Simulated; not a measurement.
# Rb3Cl6Sc, RPBE: a self-consistent calculation at fixed positions

Program: an electronic-structure code (development build), plane waves with its own PAW datasets. The cell is a known structure type with other elements put in, at an estimated volume, with no exact symmetry. It was generated, and needn't be a real material.

## Input

Lengths are in Å, energies in eV and positions fractional. Keys for the starting density, mixing and convergence are left out.

```yaml
crystal:
  lattice:
    - [0.10438278, 5.3986414, 5.2709191]
    - [5.32741721, 0.1339697, 5.24133118]
    - [5.37997461, 5.42161189, 0.08141229]
  atoms:
    - { symbol: Rb, position: [0.232111, 0.253005, 0.269532] }
    - { symbol: Rb, position: [0.741239, 0.746121, 0.753123] }
    - { symbol: Rb, position: [0.492261, 0.487488, 0.516321] }
    - { symbol: Cl, position: [0.220852, 0.777198, 0.774562] }
    - { symbol: Cl, position: [0.775059, 0.21664, 0.756538] }
    - { symbol: Cl, position: [0.76801, 0.215944, 0.23413] }
    - { symbol: Cl, position: [0.215208, 0.776671, 0.231489] }
    - { symbol: Cl, position: [0.757063, 0.781621, 0.242744] }
    - { symbol: Cl, position: [0.2454, 0.204659, 0.774386] }
    - { symbol: Sc, position: [0.973803, 0.992248, 0.017849] }
kpoints:
  mp_grid: { grid: [3, 3, 3], shift: [0.5, 0.5, 0.5] }
magnetization:
  spin_polarized: false
scf:
  occupations: { method: gaussian, width: 0.03 }
  lower_state_search: "off"
hamiltonian:
  pseudopotentials: { kind: paw }
  xc: rpbe
basis:
  ecutwfc: 420
```

## Result

- Free energy: -18481.0386 eV per cell, -1848.1039 eV per atom (its zero depends on the PAW datasets)
- Energy extrapolated to zero smearing: -18481.0386 eV per cell
- Valence electrons: 80
- k-points at the start of the run: 14
- Spin: not polarised

Electrons near each atom are the smooth valence density's integral over a sphere (radii in Å: Rb 1.40, Cl 1.28, Sc 1.40). The spheres may overlap, only waves up to 11 Å⁻¹ are summed, and the values aren't ionic charges.

| Atom | Electrons |
|---|---|
| Rb 1 | 7.44 |
| Rb 2 | 7.44 |
| Rb 3 | 7.60 |
| Cl 4 | 6.30 |
| Cl 5 | 6.30 |
| Cl 6 | 6.32 |
| Cl 7 | 6.29 |
| Cl 8 | 6.36 |
| Cl 9 | 6.30 |
| Sc 10 | 9.89 |

Long-wave Fourier components of the smooth valence density, as its integral over the cell times exp(-iG·r), in electrons:

| h k l | d, Å | Re | Im |
|---|---|---|---|
| 1 1 1 | 6.226 | 7.79 | 0.81 |
| 0 0 1 | 6.099 | 4.92 | -0.22 |
| 1 0 0 | 6.066 | 6.77 | 1.20 |
| 0 1 0 | 6.021 | 9.16 | 0.08 |
| 1 0 1 | 5.340 | 14.1 | -1.46 |
| 0 1 1 | 5.300 | 14.1 | 0.82 |
| 1 1 0 | 5.214 | 13.8 | 2.40 |
| 1 1 2 | 3.818 | 14.6 | -2.97 |
| 2 1 1 | 3.770 | 14.3 | 3.15 |
| 1 2 1 | 3.735 | 15.1 | 2.20 |
| 1 -1 0 | 3.708 | 14.7 | 0.88 |
| 1 0 -1 | 3.700 | 13.8 | 3.39 |
| 0 1 -1 | 3.693 | 14.5 | 2.66 |
| 2 1 2 | 3.259 | 0.78 | 0.68 |

This state isn't known to be the ground state.
